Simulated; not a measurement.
# PdHg2Cl6, PBE: a self-consistent calculation at fixed positions

Program: an electronic-structure code (development build), plane waves with its own PAW datasets. The cell is a known structure type with other elements put in, at an estimated volume. It was generated, and needn't be a real material.

## Input

Lengths are in Å, energies in eV and positions fractional. Keys for the starting density, mixing and convergence are left out.

```yaml
crystal:
  lattice:
    - [0.0, 4.82267865, 4.82267865]
    - [4.82267865, 0.0, 4.82267865]
    - [4.82267865, 4.82267865, 0.0]
  atoms:
    - { symbol: Pd, position: [0.0, 0.0, 0.0] }
    - { symbol: Hg, position: [0.25, 0.25, 0.25] }
    - { symbol: Hg, position: [0.75, 0.75, 0.75] }
    - { symbol: Cl, position: [0.76, 0.24, 0.24] }
    - { symbol: Cl, position: [0.24, 0.76, 0.24] }
    - { symbol: Cl, position: [0.24, 0.76, 0.76] }
    - { symbol: Cl, position: [0.76, 0.24, 0.76] }
    - { symbol: Cl, position: [0.24, 0.24, 0.76] }
    - { symbol: Cl, position: [0.76, 0.76, 0.24] }
kpoints:
  mp_grid: { grid: [3, 3, 3], shift: [0.0, 0.0, 0.0] }
magnetization:
  spin_polarized: true
  magnetic_field: -11.56
scf:
  occupations: { method: fermi_dirac }
hamiltonian:
  pseudopotentials: { kind: paw }
  xc: pbe
basis:
  ecutwfc: 420
```

## Result

- Free energy: -41078.9714 eV per cell, -4564.3302 eV per atom (its zero depends on the PAW datasets)
- Energy extrapolated to zero smearing: -41078.9025 eV per cell
- Valence electrons: 100
- k-points at the start of the run: 4
- Spin: collinear, with every site's spin moment under 0.01 μB

Electrons near each atom are the smooth valence density's integral over a sphere (radii in Å: Pd 1.40, Hg 1.40, Cl 1.28). The spheres may overlap, only waves up to 11 Å⁻¹ are summed, and the values aren't ionic charges.

| Atom | Electrons |
|---|---|
| Pd 1 | 17.54 |
| Hg 2 | 18.29 |
| Hg 3 | 18.29 |
| Cl 4 | 6.15 |
| Cl 5 | 6.15 |
| Cl 6 | 6.15 |
| Cl 7 | 6.15 |
| Cl 8 | 6.15 |
| Cl 9 | 6.15 |

Long-wave Fourier components of the smooth valence density, as its integral over the cell times exp(-iG·r), in electrons:

| h k l | d, Å | Re | Im |
|---|---|---|---|
| 0 1 0 | 5.569 | 17.7 | 0.00 |
| 1 0 0 | 5.569 | 17.7 | 0.00 |
| 0 0 1 | 5.569 | 17.7 | 0.00 |
| 1 1 1 | 5.569 | 17.7 | 0.00 |
| 0 1 1 | 4.823 | -7.22 | 0.00 |
| 1 0 1 | 4.823 | -7.22 | 0.00 |
| 1 1 0 | 4.823 | -7.22 | 0.00 |
| 1 -1 0 | 3.410 | 31.8 | 0.00 |
| 1 2 1 | 3.410 | 31.8 | 0.00 |
| 2 1 1 | 3.410 | 31.8 | 0.00 |
| 0 1 -1 | 3.410 | 31.8 | 0.00 |
| 1 0 -1 | 3.410 | 31.8 | 0.00 |
| 1 1 2 | 3.410 | 31.8 | 0.00 |
| 0 2 1 | 2.908 | 10.8 | 0.00 |

This state isn't known to be the ground state.
